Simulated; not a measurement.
# O4Sr2Ru, r2SCAN with spin-orbit coupling: a self-consistent calculation at fixed positions

Program: an electronic-structure code (development build), plane waves with its own PAW datasets. The cell matches entry 1526905 of the Crystallography Open Database, at 1.021 times its volume per atom.

## Input

Lengths are in Å, energies in eV and positions fractional. Keys for the starting density, mixing and convergence are left out.

```yaml
crystal:
  lattice:
    - [0.0, 3.913447, 0.0]
    - [3.913447, 0.0, 0.0]
    - [1.956723, 1.956723, -6.417511]
  atoms:
    - { symbol: O, position: [0.0, 0.5, 0.0] }
    - { symbol: O, position: [0.5, 0.0, 0.0] }
    - { symbol: Sr, position: [0.3538, 0.3538, 0.2924] }
    - { symbol: Sr, position: [0.6462, 0.6462, 0.7076] }
    - { symbol: Ru, position: [0.0, 0.0, 0.0], spin: 2, spin_axis: [0.27998, 0.27998, -0.91827] }
    - { symbol: O, position: [0.1625, 0.1625, 0.675] }
    - { symbol: O, position: [0.8375, 0.8375, 0.325] }
kpoints:
  mp_grid: { grid: [5, 5, 3], shift: [0.0, 0.0, 0.0] }
magnetization:
  noncollinear: true
  spin_orbit: true
scf:
  occupations: { method: fermi_dirac }
hamiltonian:
  pseudopotentials: { kind: paw_fr }
  xc: r2scan
basis:
  ecutwfc: 500
```

## Result

- Free energy: -15266.0377 eV per cell, -2180.8625 eV per atom (its zero depends on the PAW datasets)
- Energy extrapolated to zero smearing: -15266.0037 eV per cell
- Valence electrons: 60
- k-points at the start of the run: 24
- Spin: spinor wavefunctions
- Total spin moment of the cell: about (0.6, 0.6, -1.8) μB

Electrons near each atom are the smooth valence density's integral over a sphere (radii in Å: O 0.95, Sr 1.40, Ru 1.40). The spheres may overlap, only waves up to 11 Å⁻¹ are summed, and the values aren't ionic charges. The spin moments are the program's own, under a smooth weight round each atom that overlaps its neighbours', so an atom can show some of a neighbour's spin and they needn't add up to the total.

| Atom | Electrons | Spin moment (x, y, z), μB |
|---|---|---|
| O 1 | 5.79 | 0.10, 0.10, -0.32 |
| O 2 | 5.79 | 0.10, 0.10, -0.32 |
| Sr 3 | 8.06 | 0.00, 0.00, 0.00 |
| Sr 4 | 8.06 | 0.00, 0.00, 0.00 |
| Ru 5 | 15.69 | 0.35, 0.35, -1.16 |
| O 6 | 5.65 | 0.03, 0.03, -0.09 |
| O 7 | 5.65 | 0.03, 0.03, -0.09 |

Long-wave Fourier components of the smooth valence density, as its integral over the cell times exp(-iG·r), in electrons:

| h k l | d, Å | Re | Im |
|---|---|---|---|
| 0 0 1 | 6.418 | 15.9 | 0.00 |
| 0 1 0 | 3.743 | 9.41 | 0.00 |
| 1 0 0 | 3.743 | 9.41 | 0.00 |
| 0 1 1 | 3.743 | 9.41 | 0.00 |
| 1 0 1 | 3.743 | 9.41 | 0.00 |
| 0 0 2 | 3.209 | 5.09 | 0.00 |
| 0 1 -1 | 2.888 | 8.45 | 0.00 |
| 1 0 -1 | 2.888 | 8.45 | 0.00 |
| 0 1 2 | 2.888 | 8.45 | 0.00 |
| 1 0 2 | 2.888 | 8.45 | 0.00 |
| 1 -1 0 | 2.767 | 17.3 | 0.00 |
| 1 1 1 | 2.767 | 17.3 | 0.00 |
| 1 1 0 | 2.541 | -5.59 | 0.00 |
| 1 -1 1 | 2.541 | -5.59 | 0.00 |

This state isn't known to be the ground state.
